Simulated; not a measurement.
# TlCs2F6Bi, r2SCAN: a self-consistent calculation at fixed positions

Program: an electronic-structure code (development build), plane waves with its own PAW datasets. The cell is a crystal's, with a point defect. It was generated, and needn't be a real material.

## Input

Lengths are in Å, energies in eV and positions fractional. Keys for the starting density, mixing and convergence are left out.

```yaml
crystal:
  lattice:
    - [-0.038745, 5.061459, 5.037556]
    - [4.919205, 0.030591, 4.96822]
    - [4.954499, 5.027417, -0.004704]
  atoms:
    - { symbol: Tl, position: [0.482269, 0.509185, 0.486071] }
    - { symbol: Cs, position: [0.273941, 0.243424, 0.25011] }
    - { symbol: Cs, position: [0.752718, 0.755571, 0.750199] }
    - { symbol: F, position: [0.794871, 0.245199, 0.191785] }
    - { symbol: F, position: [0.251913, 0.743951, 0.240527] }
    - { symbol: F, position: [0.231636, 0.738569, 0.761494] }
    - { symbol: Bi, position: [0.770835, 0.266138, 0.740633] }
    - { symbol: F, position: [0.276601, 0.193358, 0.725127] }
    - { symbol: F, position: [0.849838, 0.737114, 0.21551] }
    - { symbol: F, position: [0.023977, 0.01935, 0.97363] }
kpoints:
  mp_grid: { grid: [3, 3, 3], shift: [0.0, 0.0, 0.5] }
magnetization:
  spin_polarized: false
scf:
  occupations: { method: cold, width: 0.0632 }
  lower_state_search: "off"
hamiltonian:
  pseudopotentials: { kind: paw }
  xc: r2scan
total_charge: 1
basis:
  ecutwfc: 500
```

## Result

- Free energy: -40098.4018 eV per cell, -4009.8402 eV per atom (its zero depends on the PAW datasets)
- Energy extrapolated to zero smearing: -40098.4000 eV per cell
- Valence electrons: 87
- k-points at the start of the run: 14
- Spin: not polarised

Electrons near each atom are the smooth valence density's integral over a sphere (radii in Å: Tl 1.40, Cs 1.40, F 0.96, Bi 1.40). The spheres may overlap, only waves up to 11 Å⁻¹ are summed, and the values aren't ionic charges.

| Atom | Electrons |
|---|---|
| Tl 1 | 11.04 |
| Cs 2 | 6.63 |
| Cs 3 | 6.63 |
| F 4 | 6.53 |
| F 5 | 6.57 |
| F 6 | 6.55 |
| Bi 7 | 12.43 |
| F 8 | 6.54 |
| F 9 | 6.50 |
| F 10 | 6.42 |

Long-wave Fourier components of the smooth valence density, as its integral over the cell times exp(-iG·r), in electrons:

| h k l | d, Å | Re | Im |
|---|---|---|---|
| 1 0 0 | 5.824 | 2.18 | 1.54 |
| 0 0 1 | 5.772 | -0.94 | 5.74 |
| 1 1 1 | 5.764 | 3.61 | 2.79 |
| 0 1 0 | 5.718 | -3.39 | -4.83 |
| 1 0 1 | 5.029 | 12.8 | 1.46 |
| 1 1 0 | 5.005 | 22.8 | -0.92 |
| 0 1 1 | 4.956 | 21.8 | 3.32 |
| 2 1 1 | 3.570 | 9.02 | 5.56 |
| 1 0 -1 | 3.548 | 16.1 | 4.39 |
| 1 -1 0 | 3.531 | 4.48 | -4.41 |
| 1 1 2 | 3.529 | 6.39 | 0.72 |
| 0 1 -1 | 3.525 | 6.19 | -2.54 |
| 1 2 1 | 3.495 | 13.9 | -7.28 |
| 2 0 1 | 3.042 | 3.49 | -7.56 |

This state isn't known to be the ground state.
